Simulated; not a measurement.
# Sm3Pd3Cd3, PBE: a self-consistent calculation at fixed positions

Program: an electronic-structure code (development build), plane waves with its own PAW datasets. The cell is a known structure type with other elements put in, at an estimated volume. It was generated, and needn't be a real material.

## Input

Lengths are in Å, energies in eV and positions fractional. Keys for the starting density, mixing and convergence are left out.

```yaml
crystal:
  lattice:
    - [3.838596, 6.648638, 0.0]
    - [-3.838596, 6.648638, 0.0]
    - [0.0, 0.0, 3.966988]
  atoms:
    - { symbol: Sm, position: [0.59347, 0.40653, 0.0] }
    - { symbol: Sm, position: [0.40653, 0.0, 0.0] }
    - { symbol: Sm, position: [0.0, 0.59347, 0.0] }
    - { symbol: Pd, position: [0.0, 0.0, 0.0] }
    - { symbol: Pd, position: [0.6667, 0.6666, 0.5] }
    - { symbol: Pd, position: [0.3333, 0.3334, 0.5] }
    - { symbol: Cd, position: [0.25365, 0.74635, 0.5] }
    - { symbol: Cd, position: [0.74635, 0.0, 0.5] }
    - { symbol: Cd, position: [0.0, 0.25365, 0.5] }
kpoints:
  mp_grid: { grid: [3, 3, 5], shift: [0.0, 0.0, 0.5] }
magnetization:
  spin_polarized: false
scf:
  occupations: { method: fermi_dirac }
  lower_state_search: "off"
hamiltonian:
  pseudopotentials: { kind: paw }
  xc: pbe
basis:
  ecutwfc: 420
```

## Result

- Free energy: -70407.9594 eV per cell, -7823.1066 eV per atom (its zero depends on the PAW datasets)
- Energy extrapolated to zero smearing: -70406.7113 eV per cell
- Valence electrons: 162
- k-points at the start of the run: 12
- Spin: not polarised

Electrons near each atom are the smooth valence density's integral over a sphere (radii in Å: Sm 1.40, Pd 1.40, Cd 1.40). The spheres may overlap, only waves up to 11 Å⁻¹ are summed, and the values aren't ionic charges.

| Atom | Electrons |
|---|---|
| Sm 1 | 13.68 |
| Sm 2 | 13.68 |
| Sm 3 | 13.68 |
| Pd 4 | 17.34 |
| Pd 5 | 17.31 |
| Pd 6 | 17.31 |
| Cd 7 | 18.85 |
| Cd 8 | 18.85 |
| Cd 9 | 18.85 |

Long-wave Fourier components of the smooth valence density, as its integral over the cell times exp(-iG·r), in electrons:

| h k l | d, Å | Re | Im |
|---|---|---|---|
| 0 1 0 | 6.649 | 8.27 | 0.00 |
| 1 1 0 | 6.649 | 8.28 | 0.00 |
| 1 0 0 | 6.649 | 8.28 | 0.00 |
| 0 0 1 | 3.967 | -28.5 | 0.00 |
| 1 2 0 | 3.839 | 11.4 | 10.2 |
| 1 -1 0 | 3.839 | 11.4 | 10.2 |
| 2 1 0 | 3.839 | 11.4 | -10.2 |
| 0 1 1 | 3.407 | 5.31 | 0.00 |
| 0 1 -1 | 3.407 | 5.31 | 0.00 |
| 1 0 1 | 3.407 | 5.29 | 0.00 |
| 1 0 -1 | 3.407 | 5.29 | 0.00 |
| 1 1 1 | 3.407 | 5.29 | 0.00 |
| 1 1 -1 | 3.407 | 5.29 | 0.00 |
| 0 2 0 | 3.324 | 2.53 | 0.00 |

This state isn't known to be the ground state.
